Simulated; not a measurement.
# Li3LaAg2, PBE: a self-consistent calculation at fixed positions

Program: an electronic-structure code (development build), plane waves with its own PAW datasets. The cell is a known structure type with other elements put in, at an estimated volume. It was generated, and needn't be a real material.

## Input

Lengths are in Å, energies in eV and positions fractional. Keys for the starting density, mixing and convergence are left out.

```yaml
crystal:
  lattice:
    - [4.390546, 0.0, 0.0]
    - [-2.195273, 3.802328, 0.0]
    - [0.0, 0.0, 7.044953]
  atoms:
    - { symbol: Li, position: [0.3333, 0.6667, 0.646] }
    - { symbol: Li, position: [0.6667, 0.3333, 0.354] }
    - { symbol: Li, position: [0.0, 0.0, 0.5] }
    - { symbol: La, position: [0.0, 0.0, 0.0] }
    - { symbol: Ag, position: [0.3333, 0.6667, 0.25575] }
    - { symbol: Ag, position: [0.6667, 0.3333, 0.74425] }
kpoints:
  mp_grid: { grid: [5, 5, 3], shift: [0.0, 0.0, 0.5] }
magnetization:
  spin_polarized: false
scf:
  occupations: { method: fermi_dirac }
  lower_state_search: "off"
hamiltonian:
  pseudopotentials: { kind: paw }
  xc: pbe
basis:
  ecutwfc: 420
```

## Result

- Free energy: -22046.1027 eV per cell, -3674.3505 eV per atom (its zero depends on the PAW datasets)
- Energy extrapolated to zero smearing: -22046.0401 eV per cell
- Valence electrons: 58
- k-points at the start of the run: 24
- Spin: not polarised

Electrons near each atom are the smooth valence density's integral over a sphere (radii in Å: Li 1.40, La 1.40, Ag 1.40). The spheres may overlap, only waves up to 11 Å⁻¹ are summed, and the values aren't ionic charges.

| Atom | Electrons |
|---|---|
| Li 1 | 2.85 |
| Li 2 | 2.85 |
| Li 3 | 2.67 |
| La 4 | 8.19 |
| Ag 5 | 18.14 |
| Ag 6 | 18.14 |

Long-wave Fourier components of the smooth valence density, as its integral over the cell times exp(-iG·r), in electrons:

| h k l | d, Å | Re | Im |
|---|---|---|---|
| 0 0 1 | 7.045 | 1.72 | 0.00 |
| 0 1 0 | 3.802 | -9.04 | 0.00 |
| 1 0 0 | 3.802 | -9.04 | 0.00 |
| 1 -1 0 | 3.802 | -9.06 | 0.00 |
| 0 0 2 | 3.522 | -21.9 | 0.00 |
| 0 1 1 | 3.346 | 25.2 | 0.00 |
| 0 1 -1 | 3.346 | -16.4 | 0.00 |
| 1 0 1 | 3.346 | -16.4 | 0.00 |
| 1 0 -1 | 3.346 | 25.2 | 0.00 |
| 1 -1 1 | 3.346 | 25.2 | 0.00 |
| 1 -1 -1 | 3.346 | -16.3 | 0.00 |
| 0 1 2 | 2.584 | 17.7 | 0.00 |
| 0 1 -2 | 2.584 | 14.7 | 0.00 |
| 1 0 2 | 2.584 | 14.7 | 0.00 |

This state isn't known to be the ground state.
